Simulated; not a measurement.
# Tl2Bi2S4, r2SCAN: a self-consistent calculation at fixed positions

Program: an electronic-structure code (development build), plane waves with its own PAW datasets. The cell is strained, with displaced atoms. It was generated, and needn't be a real material.

## Input

Lengths are in Å, energies in eV and positions fractional. Keys for the starting density, mixing and convergence are left out.

```yaml
crystal:
  lattice:
    - [6.32494, 3.744748, 0.159177]
    - [-2.01251, 3.578812, 0.019836]
    - [0.075864, -2.301386, 7.207149]
  atoms:
    - { symbol: Tl, position: [0.253876, 0.742844, 0.502768] }
    - { symbol: Tl, position: [0.751918, 0.256227, 0.485486] }
    - { symbol: Bi, position: [0.995747, 0.979609, 0.98203] }
    - { symbol: Bi, position: [0.492428, 0.493375, 0.007831] }
    - { symbol: S, position: [0.133315, 0.418489, 0.822147] }
    - { symbol: S, position: [0.630017, 0.899243, 0.796863] }
    - { symbol: S, position: [0.369831, 0.093938, 0.221492] }
    - { symbol: S, position: [0.88166, 0.611602, 0.234613] }
kpoints:
  mp_grid: { grid: [3, 5, 3], shift: [0.5, 0.5, 0.0] }
magnetization:
  spin_polarized: false
scf:
  occupations: { method: methfessel_paxton, width: 0.2695 }
  lower_state_search: "off"
hamiltonian:
  pseudopotentials: { kind: paw }
  xc: r2scan
basis:
  ecutwfc: 500
```

## Result

- Free energy: -51365.9770 eV per cell, -6420.7471 eV per atom (its zero depends on the PAW datasets)
- Energy extrapolated to zero smearing: -51365.9772 eV per cell
- Valence electrons: 80
- k-points at the start of the run: 23
- Spin: not polarised

Electrons near each atom are the smooth valence density's integral over a sphere (radii in Å: Tl 1.40, Bi 1.40, S 1.32). The spheres may overlap, only waves up to 11 Å⁻¹ are summed, and the values aren't ionic charges.

| Atom | Electrons |
|---|---|
| Tl 1 | 11.16 |
| Tl 2 | 11.18 |
| Bi 3 | 12.64 |
| Bi 4 | 12.59 |
| S 5 | 5.36 |
| S 6 | 5.24 |
| S 7 | 5.26 |
| S 8 | 5.22 |

Long-wave Fourier components of the smooth valence density, as the integral over the cell of the density times exp(-iG·r), in electrons:

| h k l | d, Å | Re | Im |
|---|---|---|---|
| 1 0 0 | 7.293 | 0.06 | -0.56 |
| 0 0 1 | 7.238 | 8.50 | -0.73 |
| 1 0 -1 | 5.490 | -0.41 | -2.37 |
| 1 0 1 | 4.845 | 0.93 | 0.22 |
| 0 1 0 | 3.958 | -0.80 | 1.56 |
| 0 1 -1 | 3.940 | 1.56 | -0.82 |
| 2 0 0 | 3.647 | 1.52 | 1.96 |
| 0 0 2 | 3.619 | 22.9 | 5.03 |
| 1 1 -1 | 3.551 | 1.21 | 2.41 |
| 1 -1 0 | 3.496 | -0.12 | -0.53 |
| 1 1 0 | 3.462 | 20.8 | 2.69 |
| 2 0 -1 | 3.433 | 20.7 | -1.27 |
| 1 0 -2 | 3.415 | 1.59 | -4.38 |
| 1 -1 1 | 3.388 | 20.4 | 1.28 |

This state isn't known to be the ground state.
